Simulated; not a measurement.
# Cl8Cd2, a composed functional: a self-consistent calculation at fixed positions

Program: an electronic-structure code (development build), plane waves with its own PAW datasets. The cell is a known structure type with other elements put in, then strained and with its atoms displaced. It was generated, and needn't be a real material.

## Input

Lengths are in Å, energies in eV and positions fractional. Keys for the starting density, mixing and convergence are left out.

```yaml
crystal:
  lattice:
    - [-4.244692, 4.17552, 3.772681]
    - [4.15968, -4.175389, 3.67734]
    - [4.276865, 4.207562, -3.772535]
  atoms:
    - { symbol: Cl, position: [0.356331, 0.7993, 0.548454] }
    - { symbol: Cl, position: [0.798659, 0.750626, 0.455484] }
    - { symbol: Cl, position: [0.743175, 0.789635, 0.942672] }
    - { symbol: Cl, position: [0.803463, 0.360794, 0.051716] }
    - { symbol: Cl, position: [0.648258, 0.201676, 0.438647] }
    - { symbol: Cl, position: [0.214791, 0.652632, 0.956812] }
    - { symbol: Cl, position: [0.26259, 0.205302, 0.046524] }
    - { symbol: Cl, position: [0.206013, 0.26395, 0.55521] }
    - { symbol: Cd, position: [0.133269, 0.88511, 0.251885] }
    - { symbol: Cd, position: [0.867786, 0.124693, 0.752331] }
kpoints:
  mp_grid: { grid: [2, 2, 2], shift: [0, 0, 0] }
magnetization:
  spin_polarized: false
scf:
  occupations: { method: fermi_dirac }
hamiltonian:
  pseudopotentials: { kind: paw }
  xc: { exchange: pbesol, correlation: pbesol, exx: { coeff: 0.062 } }
basis:
  ecutwfc: 420
```

## Result

The hybrid ran on the mesh above. Its free energy and density were then corrected to a 3×3×3 mesh, by adding the change that a PBEsol run showed between the two meshes.

- Free energy: -24879.5848 eV per cell, -2487.9585 eV per atom (its zero depends on the PAW datasets)
- Valence electrons: 96
- k-points at the start of the run: 8
- Spin: not polarised

Electrons near each atom are the smooth valence density's integral over a sphere (radii in Å: Cl 1.28, Cd 1.40). The spheres may overlap, only waves up to 11 Å⁻¹ are summed, and the values aren't ionic charges.

| Atom | Electrons |
|---|---|
| Cl 1 | 6.01 |
| Cl 2 | 5.99 |
| Cl 3 | 6.00 |
| Cl 4 | 6.01 |
| Cl 5 | 6.00 |
| Cl 6 | 5.99 |
| Cl 7 | 5.99 |
| Cl 8 | 5.99 |
| Cd 9 | 18.52 |
| Cd 10 | 18.53 |

Long-wave Fourier components of the smooth valence density, as its integral over the cell times exp(-iG·r), in electrons:

| h k l | d, Å | Re | Im |
|---|---|---|---|
| 0 0 1 | 5.969 | 0.18 | 0.01 |
| 1 -1 0 | 5.923 | -0.32 | 0.24 |
| 1 0 -1 | 5.647 | 25.6 | -0.21 |
| 1 0 0 | 5.569 | 22.1 | -0.19 |
| 0 1 -1 | 5.568 | -23.9 | 0.37 |
| 0 1 0 | 5.521 | 24.3 | -0.42 |
| 1 -1 -1 | 4.217 | 35.6 | -0.46 |
| 1 -1 1 | 4.191 | -35.6 | 0.19 |
| 1 1 -1 | 3.724 | 2.25 | -0.08 |
| 1 0 -2 | 3.398 | -10.8 | -0.49 |
| 2 -1 -1 | 3.381 | 10.3 | 0.60 |
| 0 1 -2 | 3.374 | -13.8 | 0.09 |
| 2 -1 0 | 3.358 | -12.5 | -0.51 |
| 1 0 1 | 3.347 | -13.1 | 0.13 |

This state isn't known to be the ground state.
